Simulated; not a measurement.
# Rb2Sb2Ag2, HSE06: a self-consistent calculation at fixed positions

Program: an electronic-structure code (development build), plane waves with its own PAW datasets. The cell is a known structure type with other elements put in, at an estimated volume. It was generated, and needn't be a real material.

## Input

Lengths are in Å, energies in eV and positions fractional. Keys for the starting density, mixing and convergence are left out.

```yaml
crystal:
  lattice:
    - [4.674465, 0.0, 0.0]
    - [-2.337233, 4.048207, 0.0]
    - [0.0, 0.0, 10.361401]
  atoms:
    - { symbol: Rb, position: [0.0, 0.0, 0.0] }
    - { symbol: Rb, position: [0.0, 0.0, 0.5] }
    - { symbol: Sb, position: [0.3333, 0.6667, 0.75] }
    - { symbol: Sb, position: [0.6666, 0.3333, 0.25] }
    - { symbol: Ag, position: [0.3333, 0.6667, 0.25] }
    - { symbol: Ag, position: [0.6666, 0.3333, 0.75] }
kpoints:
  mp_grid: { grid: [3, 3, 1], shift: [0, 0, 0] }
magnetization:
  spin_polarized: false
scf:
  occupations: { method: gaussian, width: 0.0111 }
hamiltonian:
  pseudopotentials: { kind: paw }
  xc: hse06
basis:
  ecutwfc: 420
```

## Result

The hybrid ran on the mesh above. Its free energy and density were then corrected to a 5×5×2 mesh, by adding the change that a PBE run showed between the two meshes.

- Free energy: -34705.8166 eV per cell, -5784.3028 eV per atom (its zero depends on the PAW datasets)
- Valence electrons: 86
- k-points at the start of the run: 4
- Spin: not polarised

Electrons near each atom are the smooth valence density's integral over a sphere (radii in Å: Rb 1.40, Sb 1.40, Ag 1.40). The spheres may overlap, only waves up to 11 Å⁻¹ are summed, and the values aren't ionic charges.

| Atom | Electrons |
|---|---|
| Rb 1 | 7.47 |
| Rb 2 | 7.47 |
| Sb 3 | 13.14 |
| Sb 4 | 13.14 |
| Ag 5 | 18.14 |
| Ag 6 | 18.14 |

Long-wave Fourier components of the smooth valence density, as its integral over the cell times exp(-iG·r), in electrons:

| h k l | d, Å | Re | Im |
|---|---|---|---|
| 0 0 2 | 5.181 | -44.3 | 0.00 |
| 0 1 0 | 4.048 | -14.6 | 0.00 |
| 1 -1 0 | 4.048 | -14.6 | -0.01 |
| 1 0 0 | 4.048 | -14.6 | -0.01 |
| 0 1 1 | 3.771 | 6.95 | 0.00 |
| 0 1 -1 | 3.771 | -6.95 | 0.00 |
| 1 -1 1 | 3.771 | 6.95 | 0.00 |
| 1 -1 -1 | 3.771 | -6.95 | 0.00 |
| 1 0 1 | 3.771 | -6.95 | 0.00 |
| 1 0 -1 | 3.771 | 6.95 | 0.00 |
| 0 1 2 | 3.190 | 31.5 | 0.00 |
| 0 1 -2 | 3.190 | 31.5 | 0.00 |
| 1 -1 2 | 3.190 | 31.4 | 0.01 |
| 1 -1 -2 | 3.190 | 31.4 | 0.01 |

This state isn't known to be the ground state.
